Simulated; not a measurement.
# Yb2Se4, HSE06: a self-consistent calculation at fixed positions

Program: an electronic-structure code (development build), plane waves with its own PAW datasets. The cell is a known structure type with other elements put in, at an estimated volume. It was generated, and needn't be a real material.

## Input

Lengths are in Å, energies in eV and positions fractional. Keys for the starting density, mixing and convergence are left out.

```yaml
crystal:
  lattice:
    - [-2.46741978, 3.81569066, 4.33055191]
    - [4.93483956, 0.0, 0.0]
    - [2.46741978, 3.81569066, -4.33055191]
  atoms:
    - { symbol: Yb, position: [0.79, 0.54, 0.71] }
    - { symbol: Yb, position: [0.21, 0.46, 0.29] }
    - { symbol: Se, position: [0.23, 0.17, 0.89] }
    - { symbol: Se, position: [0.61, 0.17, 0.27] }
    - { symbol: Se, position: [0.77, 0.83, 0.11] }
    - { symbol: Se, position: [0.39, 0.83, 0.73] }
kpoints:
  mp_grid: { grid: [1, 2, 1], shift: [0, 0, 0] }
magnetization:
  spin_polarized: true
scf:
  occupations: { method: gaussian, width: 0.0126 }
hamiltonian:
  pseudopotentials: { kind: paw }
  xc: hse06
basis:
  ecutwfc: 420
```

## Result

The hybrid ran on the mesh above. Its free energy and density were then corrected to a 3×4×3 mesh, by adding the change that a PBE run showed between the two meshes.

- Free energy: -49473.8451 eV per cell, -8245.6409 eV per atom (its zero depends on the PAW datasets)
- Valence electrons: 112
- k-points at the start of the run: 2
- Spin: collinear, with every site's spin moment under 0.01 μB

Electrons near each atom are the smooth valence density's integral over a sphere (radii in Å: Yb 1.40, Se 1.40). The spheres may overlap, only waves up to 11 Å⁻¹ are summed, and the values aren't ionic charges.

| Atom | Electrons |
|---|---|
| Yb 1 | 21.90 |
| Yb 2 | 21.90 |
| Se 3 | 14.80 |
| Se 4 | 14.80 |
| Se 5 | 14.80 |
| Se 6 | 14.80 |

Long-wave Fourier components of the smooth valence density, as its integral over the cell times exp(-iG·r), in electrons:

| h k l | d, Å | Re | Im |
|---|---|---|---|
| 0 0 1 | 5.726 | 7.88 | 0.00 |
| 1 0 0 | 5.726 | -7.88 | 0.00 |
| 1 0 -1 | 4.331 | 6.02 | 0.00 |
| 0 1 0 | 4.288 | -12.3 | 0.00 |
| 1 -1 -1 | 4.288 | -12.3 | 0.00 |
| 1 0 1 | 3.816 | -0.86 | 0.00 |
| 0 1 -1 | 2.994 | 29.3 | 0.00 |
| 1 1 0 | 2.994 | -29.3 | 0.00 |
| 1 -1 -2 | 2.994 | 29.3 | 0.00 |
| 2 -1 -1 | 2.994 | -29.3 | 0.00 |
| 0 0 2 | 2.863 | -44.6 | 0.00 |
| 2 0 0 | 2.863 | -44.6 | 0.00 |
| 0 1 2 | 2.850 | 45.8 | 0.00 |
| 1 1 1 | 2.850 | 45.8 | 0.00 |

This state isn't known to be the ground state.
